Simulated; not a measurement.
# H2Cd2O8, r2SCAN: a self-consistent calculation at fixed positions

Program: an electronic-structure code (development build), plane waves with its own PAW datasets. The cell is a known structure type with other elements put in, then strained and with its atoms displaced. It was generated, and needn't be a real material.

## Input

Lengths are in Å, energies in eV and positions fractional. Keys for the starting density, mixing and convergence are left out.

```yaml
crystal:
  lattice:
    - [4.731349, 0.061856, -0.019852]
    - [0.072073, 5.458078, -0.008698]
    - [-0.146498, -0.009179, 4.843227]
  atoms:
    - { symbol: H, position: [0.017137, 0.182035, 0.236431] }
    - { symbol: H, position: [0.972499, 0.847036, 0.755279] }
    - { symbol: Cd, position: [0.51385, 0.345404, 0.741905] }
    - { symbol: Cd, position: [0.544384, 0.690791, 0.234092] }
    - { symbol: O, position: [0.251821, 0.380343, 0.383929] }
    - { symbol: O, position: [0.721134, 0.402066, 0.125862] }
    - { symbol: O, position: [0.784489, 0.657816, 0.66219] }
    - { symbol: O, position: [0.21275, 0.643725, 0.903965] }
    - { symbol: O, position: [0.204778, 0.101548, 0.954377] }
    - { symbol: O, position: [0.829551, 0.120561, 0.569852] }
    - { symbol: O, position: [0.774011, 0.891211, 0.089769] }
    - { symbol: O, position: [0.207558, 0.904723, 0.476444] }
kpoints:
  mp_grid: { grid: [4, 4, 4], shift: [0.0, 0.5, 0.0] }
magnetization:
  spin_polarized: false
scf:
  occupations: { method: fermi_dirac }
  lower_state_search: "off"
hamiltonian:
  pseudopotentials: { kind: paw }
  xc: r2scan
basis:
  ecutwfc: 500
```

## Result

- Free energy: -21082.1019 eV per cell, -1756.8418 eV per atom (its zero depends on the PAW datasets)
- Energy extrapolated to zero smearing: -21081.8484 eV per cell
- Valence electrons: 90
- k-points at the start of the run: 32
- Spin: not polarised

Electrons near each atom are the smooth valence density's integral over a sphere (radii in Å: H 0.66, Cd 1.40, O 0.95). The spheres may overlap, only waves up to 11 Å⁻¹ are summed, and the values aren't ionic charges.

| Atom | Electrons |
|---|---|
| H 1 | 0.33 |
| H 2 | 0.41 |
| Cd 3 | 18.92 |
| Cd 4 | 19.66 |
| O 5 | 5.36 |
| O 6 | 5.55 |
| O 7 | 5.39 |
| O 8 | 5.32 |
| O 9 | 5.25 |
| O 10 | 5.30 |
| O 11 | 5.54 |
| O 12 | 5.24 |

Long-wave Fourier components of the smooth valence density, as its integral over the cell times exp(-iG·r), in electrons:

| h k l | d, Å | Re | Im |
|---|---|---|---|
| 0 1 0 | 5.457 | -13.1 | 3.21 |
| 0 0 1 | 4.843 | 1.83 | 0.43 |
| 1 0 0 | 4.727 | -23.4 | 5.71 |
| 0 1 -1 | 3.627 | -21.0 | 5.32 |
| 1 1 0 | 3.620 | 13.9 | -2.94 |
| 0 1 1 | 3.617 | 18.0 | 1.88 |
| 1 -1 0 | 3.528 | 21.4 | -2.98 |
| 1 0 -1 | 3.442 | -4.94 | -0.93 |
| 1 0 1 | 3.326 | 0.53 | 3.48 |
| 1 1 -1 | 2.940 | 20.6 | -8.95 |
| 1 -1 -1 | 2.884 | -22.4 | 2.52 |
| 1 1 1 | 2.861 | -23.7 | 4.92 |
| 1 -1 1 | 2.820 | 23.1 | -2.71 |
| 0 2 0 | 2.728 | -11.4 | 3.48 |

This state isn't known to be the ground state.
